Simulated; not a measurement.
# Ba2CuCO5, r2SCAN: a self-consistent calculation at fixed positions

Program: an electronic-structure code (development build), plane waves with its own PAW datasets. The cell is a crystal's, with a point defect. It was generated, and needn't be a real material.

## Input

Lengths are in Å, energies in eV and positions fractional. Keys for the starting density, mixing and convergence are left out.

```yaml
crystal:
  lattice:
    - [0.015465, 3.89731, 3.830236]
    - [4.039806, -0.010497, 3.856198]
    - [4.015343, 3.898809, 0.013966]
  atoms:
    - { symbol: Ba, position: [0.271117, 0.198695, 0.249852] }
    - { symbol: Ba, position: [0.747555, 0.794895, 0.693932] }
    - { symbol: Cu, position: [0.981892, 0.978107, 0.04812] }
    - { symbol: C, position: [0.537868, 0.514398, 0.440431] }
    - { symbol: O, position: [0.741242, 0.280404, 0.238651] }
    - { symbol: O, position: [0.287167, 0.752801, 0.244443] }
    - { symbol: O, position: [0.248729, 0.749059, 0.725578] }
    - { symbol: O, position: [0.291001, 0.305707, 0.734297] }
    - { symbol: O, position: [0.745501, 0.723579, 0.238741] }
kpoints:
  mp_grid: { grid: [4, 4, 4], shift: [0.0, 0.5, 0.5] }
magnetization:
  spin_polarized: false
scf:
  occupations: { method: fermi_dirac }
  lower_state_search: "off"
hamiltonian:
  pseudopotentials: { kind: paw }
  xc: r2scan
basis:
  ecutwfc: 500
```

## Result

- Free energy: -21650.7411 eV per cell, -2405.6379 eV per atom (its zero depends on the PAW datasets)
- Energy extrapolated to zero smearing: -21650.6640 eV per cell
- Valence electrons: 73
- k-points at the start of the run: 32
- Spin: not polarised

Electrons near each atom are the smooth valence density's integral over a sphere (radii in Å: Ba 1.40, Cu 1.40, C 1.06, O 0.95). The spheres may overlap, only waves up to 11 Å⁻¹ are summed, and the values aren't ionic charges.

| Atom | Electrons |
|---|---|
| Ba 1 | 7.50 |
| Ba 2 | 7.44 |
| Cu 3 | 18.78 |
| C 4 | 3.42 |
| O 5 | 5.66 |
| O 6 | 5.67 |
| O 7 | 5.54 |
| O 8 | 5.51 |
| O 9 | 5.70 |

Long-wave Fourier components of the smooth valence density, as its integral over the cell times exp(-iG·r), in electrons:

| h k l | d, Å | Re | Im |
|---|---|---|---|
| 0 1 0 | 4.547 | 13.5 | 8.43 |
| 1 1 1 | 4.531 | 6.69 | -5.95 |
| 0 0 1 | 4.510 | 10.7 | -11.8 |
| 1 0 0 | 4.507 | 9.80 | -2.65 |
| 0 1 1 | 4.020 | 12.8 | -4.14 |
| 1 0 1 | 3.903 | 23.6 | -1.67 |
| 1 1 0 | 3.836 | 13.8 | 3.60 |
| 1 -1 0 | 2.803 | 17.2 | -1.42 |
| 1 1 2 | 2.797 | 15.8 | -3.24 |
| 1 2 1 | 2.789 | 10.4 | 2.82 |
| 1 0 -1 | 2.761 | 7.26 | 4.54 |
| 0 1 -1 | 2.740 | 15.2 | 4.29 |
| 2 1 1 | 2.732 | 18.7 | 5.18 |
| 0 2 1 | 2.416 | 8.17 | 3.02 |

This state isn't known to be the ground state.
